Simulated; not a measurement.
# VTe2H2, HSE06: a self-consistent calculation at fixed positions

Program: an electronic-structure code (development build), plane waves with its own PAW datasets. The cell is a known structure type with other elements put in, at an estimated volume. It was generated, and needn't be a real material.

## Input

Lengths are in Å, energies in eV and positions fractional. Keys for the starting density, mixing and convergence are left out.

```yaml
crystal:
  lattice:
    - [4.30787677, 0.0, 0.0]
    - [-2.15393839, 3.73073539, 0.0]
    - [0.0, 0.0, 6.29144769]
  atoms:
    - { symbol: V, position: [0.0, 0.0, 0.0], spin: 2.0 }
    - { symbol: Te, position: [0.3333, 0.6667, 0.2246] }
    - { symbol: Te, position: [0.6667, 0.3333, 0.7754] }
    - { symbol: H, position: [0.3333, 0.6667, 0.429] }
    - { symbol: H, position: [0.6667, 0.3333, 0.571] }
kpoints:
  mp_grid: { grid: [2, 2, 1], shift: [0, 0, 0] }
magnetization:
  spin_polarized: true
scf:
  occupations: { method: gaussian, width: 0.0811 }
hamiltonian:
  pseudopotentials: { kind: paw }
  xc: hse06
basis:
  ecutwfc: 420
```

## Result

The hybrid ran on the mesh above. Its free energy and density were then corrected to a 5×5×3 mesh, by adding the change that a PBE run showed between the two meshes.

- Free energy: -16908.3372 eV per cell, -3381.6674 eV per atom (its zero depends on the PAW datasets)
- Valence electrons: 47
- k-points at the start of the run: 3
- Spin: collinear
- Total spin moment of the cell: about 3.0 μB

Electrons near each atom are the smooth valence density's integral over a sphere (radii in Å: V 1.40, Te 1.40, H 0.66). The spheres may overlap, only waves up to 11 Å⁻¹ are summed, and the values aren't ionic charges. The spin moments are the program's own, from other spheres that don't overlap.

| Atom | Electrons | Spin moment, μB |
|---|---|---|
| V 1 | 11.85 | 2.69 |
| Te 2 | 14.66 | 0.00 |
| Te 3 | 14.66 | 0.00 |
| H 4 | 1.01 | 0.01 |
| H 5 | 1.01 | 0.01 |

Long-wave Fourier components of the smooth valence density, as its integral over the cell times exp(-iG·r), in electrons:

| h k l | d, Å | Re | Im |
|---|---|---|---|
| 0 0 1 | 6.291 | 14.4 | 0.00 |
| 1 0 0 | 3.731 | -2.27 | 0.00 |
| 0 1 0 | 3.731 | -2.27 | 0.00 |
| 1 -1 0 | 3.731 | -2.28 | 0.00 |
| 1 0 1 | 3.209 | -9.79 | 0.00 |
| 1 0 -1 | 3.209 | 25.3 | 0.00 |
| 0 1 1 | 3.209 | 25.3 | 0.00 |
| 0 1 -1 | 3.209 | -9.79 | 0.00 |
| 1 -1 1 | 3.209 | 25.3 | 0.00 |
| 1 -1 -1 | 3.209 | -9.79 | 0.00 |
| 0 0 2 | 3.146 | -9.35 | 0.00 |
| 0 1 2 | 2.405 | 17.1 | 0.00 |
| 0 1 -2 | 2.405 | 10.5 | 0.00 |
| 1 0 2 | 2.405 | 10.5 | 0.00 |

This state isn't known to be the ground state.
